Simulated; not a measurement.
# Yb2Au6, PBE +U: a self-consistent calculation at fixed positions

Program: an electronic-structure code (development build), plane waves with its own PAW datasets. The cell matches entry 1510516 of the Crystallography Open Database, at 1.039 times its volume per atom.

## Input

Lengths are in Å, energies in eV and positions fractional. Keys for the starting density, mixing and convergence are left out.

```yaml
crystal:
  lattice:
    - [6.05683535, 0.0, 0.0]
    - [0.0, 4.9913185, 0.0]
    - [0.0, 0.0, 5.14223296]
  atoms:
    - { symbol: Yb, position: [0.0, 0.0, 0.655] }
    - { symbol: Yb, position: [0.5, 0.5, 0.345] }
    - { symbol: Au, position: [0.25, 0.0, 0.155] }
    - { symbol: Au, position: [0.75, 0.0, 0.155] }
    - { symbol: Au, position: [0.75, 0.5, 0.845] }
    - { symbol: Au, position: [0.25, 0.5, 0.845] }
    - { symbol: Au, position: [0.0, 0.5, 0.345] }
    - { symbol: Au, position: [0.5, 0.0, 0.655] }
kpoints:
  mp_grid: { grid: [3, 4, 4], shift: [0.0, 0.5, 0.0] }
magnetization:
  spin_polarized: false
scf:
  occupations: { method: fermi_dirac, width: 0.1292 }
hamiltonian:
  pseudopotentials: { kind: paw }
  xc: pbe
  hubbard:
    projectors: all-electron-ortho-atomic
    sites: [{ species: Yb, l: f, u_eff: 5.43 }]
basis:
  ecutwfc: 420
```

## Result

- Free energy: -106489.6470 eV per cell, -13311.2059 eV per atom (its zero depends on the PAW datasets)
- Energy extrapolated to zero smearing: -106489.5674 eV per cell
- Valence electrons: 162
- k-points at the start of the run: 12
- Spin: not polarised

Electrons near each atom are the smooth valence density's integral over a sphere (radii in Å: Yb 1.40, Au 1.40). The spheres may overlap, only waves up to 11 Å⁻¹ are summed, and the values aren't ionic charges.

| Atom | Electrons |
|---|---|
| Yb 1 | 22.25 |
| Yb 2 | 22.25 |
| Au 3 | 17.84 |
| Au 4 | 17.84 |
| Au 5 | 17.84 |
| Au 6 | 17.84 |
| Au 7 | 17.85 |
| Au 8 | 17.85 |

Eigenvalues of the Hubbard occupation matrices (for one spin):

- Yb 1 4f: 0.99 0.99 0.99 0.99 0.99 0.99 0.99
- Yb 2 4f: 0.99 0.99 0.99 0.99 0.99 0.99 0.99

Long-wave Fourier components of the smooth valence density, as its integral over the cell times exp(-iG·r), in electrons:

| h k l | d, Å | Re | Im |
|---|---|---|---|
| 0 0 1 | 5.142 | -5.32 | 0.00 |
| 1 0 1 | 3.920 | 0.00 | 7.78 |
| 1 0 -1 | 3.920 | 0.00 | -7.78 |
| 1 1 0 | 3.852 | 9.42 | 0.00 |
| 1 -1 0 | 3.852 | 9.42 | 0.00 |
| 0 1 1 | 3.582 | 0.00 | 7.73 |
| 0 1 -1 | 3.582 | 0.00 | -7.73 |
| 1 1 1 | 3.083 | -5.35 | 0.00 |
| 1 1 -1 | 3.083 | -5.35 | 0.00 |
| 1 -1 1 | 3.083 | -5.35 | 0.00 |
| 1 -1 -1 | 3.083 | -5.35 | 0.00 |
| 2 0 0 | 3.028 | 9.68 | 0.00 |
| 2 0 1 | 2.610 | -51.3 | 0.00 |
| 2 0 -1 | 2.610 | -51.3 | 0.00 |

This state isn't known to be the ground state.
